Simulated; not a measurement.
# Br6Er, PBE: a self-consistent calculation at fixed positions

Program: an electronic-structure code (development build), plane waves with its own PAW datasets. The system is an isolated atom, molecule or cluster in a periodic box.

## Input

Lengths are in Å, energies in eV and positions fractional. Keys for the starting density, mixing and convergence are left out.

```yaml
crystal:
  lattice:
    - [12.757662, 0.0, 0.0]
    - [0.0, 12.866902, 0.0]
    - [0.0, 0.0, 13.26716]
  atoms:
    - { symbol: Br, position: [0.445306722, 0.568762857, 0.690261253] }
    - { symbol: Br, position: [0.322108683, 0.584683185, 0.426884743] }
    - { symbol: Br, position: [0.393976788, 0.319373975, 0.533238133] }
    - { symbol: Br, position: [0.55109363, 0.434835812, 0.309738747] }
    - { symbol: Er, position: [0.499749172, 0.49553492, 0.499727053] }
    - { symbol: Br, position: [0.600075061, 0.680626025, 0.465621051] }
    - { symbol: Br, position: [0.677891317, 0.416285067, 0.574571872] }
kpoints:
  mp_grid: { grid: [1, 1, 1], shift: [0.0, 0.0, 0.0] }
magnetization:
  spin_polarized: false
scf:
  occupations: { method: fermi_dirac }
  lower_state_search: "off"
hamiltonian:
  pseudopotentials: { kind: paw }
  xc: pbe
basis:
  ecutwfc: 420
```

## Result

- Free energy: -28789.0824 eV per cell, -4112.7261 eV per atom (its zero depends on the PAW datasets)
- Energy extrapolated to zero smearing: -28788.5393 eV per cell
- Valence electrons: 64
- k-points at the start of the run: 1
- Spin: not polarised

Electrons near each atom are the smooth valence density's integral over a sphere (radii in Å: Br 1.40, Er 1.40). The spheres may overlap, only waves up to 11 Å⁻¹ are summed, and the values aren't ionic charges.

| Atom | Electrons |
|---|---|
| Br 1 | 5.89 |
| Br 2 | 5.91 |
| Br 3 | 5.93 |
| Br 4 | 5.91 |
| Er 5 | 19.98 |
| Br 6 | 5.90 |
| Br 7 | 5.93 |

Long-wave Fourier components of the smooth valence density, as its integral over the cell times exp(-iG·r), in electrons:

| h k l | d, Å | Re | Im |
|---|---|---|---|
| 0 0 1 | 13.267 | -51.2 | -0.03 |
| 0 1 0 | 12.867 | -50.6 | -0.42 |
| 1 0 0 | 12.758 | -50.3 | -0.37 |
| 0 1 1 | 9.236 | 40.4 | 0.55 |
| 0 1 -1 | 9.236 | 39.5 | 0.45 |
| 1 0 1 | 9.196 | 40.3 | 0.42 |
| 1 0 -1 | 9.196 | 39.6 | 0.17 |
| 1 1 0 | 9.059 | 41.1 | 0.53 |
| 1 -1 0 | 9.059 | 40.1 | -0.13 |
| 1 1 1 | 7.482 | -29.5 | -0.58 |
| 1 1 -1 | 7.482 | -32.5 | -0.50 |
| 1 -1 1 | 7.482 | -34.0 | 0.04 |
| 1 -1 -1 | 7.482 | -31.8 | 0.46 |
| 0 0 2 | 6.634 | 28.6 | 0.08 |

This state isn't known to be the ground state.
